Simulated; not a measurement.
# Sb2YbMg2, PBE: a self-consistent calculation at fixed positions

Program: an electronic-structure code (development build), plane waves with its own PAW datasets. The cell is strained, with displaced atoms. It was generated, and needn't be a real material.

## Input

Lengths are in Å, energies in eV and positions fractional. Keys for the starting density, mixing and convergence are left out.

```yaml
crystal:
  lattice:
    - [4.631088, -0.088187, 0.064208]
    - [-2.391916, 4.076037, -0.046329]
    - [0.104114, -0.026635, 7.613286]
  atoms:
    - { symbol: Sb, position: [0.700076, 0.351248, 0.250878] }
    - { symbol: Sb, position: [0.302188, 0.660387, 0.732616] }
    - { symbol: Yb, position: [0.987773, 0.97975, 0.015893] }
    - { symbol: Mg, position: [0.674359, 0.279276, 0.647792] }
    - { symbol: Mg, position: [0.360832, 0.67113, 0.360047] }
kpoints:
  mp_grid: { grid: [5, 5, 3], shift: [0.5, 0.5, 0.0] }
magnetization:
  spin_polarized: false
scf:
  occupations: { method: fermi_dirac }
  lower_state_search: "off"
hamiltonian:
  pseudopotentials: { kind: paw }
  xc: pbe
basis:
  ecutwfc: 420
```

## Result

- Free energy: -30614.4767 eV per cell, -6122.8953 eV per atom (its zero depends on the PAW datasets)
- Energy extrapolated to zero smearing: -30614.4474 eV per cell
- Valence electrons: 74
- k-points at the start of the run: 38
- Spin: not polarised

Electrons near each atom are the smooth valence density's integral over a sphere (radii in Å: Sb 1.40, Yb 1.40, Mg 1.40). The spheres may overlap, only waves up to 11 Å⁻¹ are summed, and the values aren't ionic charges.

| Atom | Electrons |
|---|---|
| Sb 1 | 13.30 |
| Sb 2 | 13.33 |
| Yb 3 | 21.97 |
| Mg 4 | 9.02 |
| Mg 5 | 8.96 |

Long-wave Fourier components of the smooth valence density, as its integral over the cell times exp(-iG·r), in electrons:

| h k l | d, Å | Re | Im |
|---|---|---|---|
| 0 0 1 | 7.611 | 9.12 | -2.00 |
| 1 -1 0 | 4.080 | -3.69 | 1.15 |
| 0 1 0 | 4.030 | 1.15 | 2.08 |
| 1 0 0 | 3.949 | 3.24 | 2.44 |
| 0 0 2 | 3.805 | -6.54 | -5.72 |
| 1 -1 1 | 3.638 | 16.9 | -8.40 |
| 0 1 -1 | 3.571 | 27.0 | 1.03 |
| 1 -1 -1 | 3.556 | 31.1 | 1.45 |
| 0 1 1 | 3.552 | 16.1 | 2.12 |
| 1 0 1 | 3.535 | 32.8 | 1.12 |
| 1 0 -1 | 3.477 | 13.8 | 2.96 |
| 1 -1 2 | 2.822 | 18.7 | 0.35 |
| 0 1 -2 | 2.775 | 35.8 | 6.75 |
| 1 0 2 | 2.768 | 31.6 | -3.68 |

This state isn't known to be the ground state.
